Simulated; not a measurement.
# Ge2ThRu2, r2SCAN: a self-consistent calculation at fixed positions

Program: an electronic-structure code (development build), plane waves with its own PAW datasets. The cell is strained, with displaced atoms. It was generated, and needn't be a real material.

## Input

Lengths are in Å, energies in eV and positions fractional. Keys for the starting density, mixing and convergence are left out.

```yaml
crystal:
  lattice:
    - [-0.067855, 4.311629, -0.127446]
    - [4.399949, -0.067855, -0.039638]
    - [2.212257, 2.270464, -5.155118]
  atoms:
    - { symbol: Ge, position: [0.402438, 0.365803, 0.257888] }
    - { symbol: Ge, position: [0.639548, 0.608057, 0.758381] }
    - { symbol: Th, position: [0.021452, 0.981418, 0.011851] }
    - { symbol: Ru, position: [0.745971, 0.2154, 0.52775] }
    - { symbol: Ru, position: [0.207615, 0.736037, 0.505401] }
kpoints:
  mp_grid: { grid: [5, 5, 4], shift: [0.0, 0.5, 0.5] }
magnetization:
  spin_polarized: false
scf:
  occupations: { method: fermi_dirac, width: 0.0712 }
  lower_state_search: "off"
hamiltonian:
  pseudopotentials: { kind: paw }
  xc: r2scan
basis:
  ecutwfc: 500
```

## Result

- Free energy: -33634.6411 eV per cell, -6726.9282 eV per atom (its zero depends on the PAW datasets)
- Energy extrapolated to zero smearing: -33634.6216 eV per cell
- Valence electrons: 72
- k-points at the start of the run: 50
- Spin: not polarised

Electrons near each atom are the smooth valence density's integral over a sphere (radii in Å: Ge 1.40, Th 1.40, Ru 1.40). The spheres may overlap, only waves up to 11 Å⁻¹ are summed, and the values aren't ionic charges.

| Atom | Electrons |
|---|---|
| Ge 1 | 13.30 |
| Ge 2 | 13.53 |
| Th 3 | 8.43 |
| Ru 4 | 15.25 |
| Ru 5 | 15.31 |

Long-wave Fourier components of the smooth valence density, as the integral over the cell of the density times exp(-iG·r), in electrons:

| h k l | d, Å | Re | Im |
|---|---|---|---|
| 0 0 1 | 5.064 | -18.7 | 2.20 |
| 0 1 1 | 4.063 | -9.20 | -0.22 |
| 1 0 1 | 4.049 | -13.6 | 1.28 |
| 0 1 0 | 4.005 | -8.54 | -0.38 |
| 1 0 0 | 3.880 | -7.49 | 1.73 |
| 1 -1 0 | 3.127 | 3.50 | -5.15 |
| 1 1 1 | 3.028 | 4.08 | -6.13 |
| 1 0 2 | 2.736 | 20.6 | -4.24 |
| 0 1 2 | 2.704 | 14.8 | -0.28 |
| 1 -1 1 | 2.696 | 19.2 | -2.71 |
| 1 1 2 | 2.664 | 18.4 | 1.24 |
| 0 1 -1 | 2.653 | 12.8 | 1.58 |
| 1 -1 -1 | 2.626 | 19.7 | 1.14 |
| 1 0 -1 | 2.583 | 13.6 | -1.33 |

This state isn't known to be the ground state.
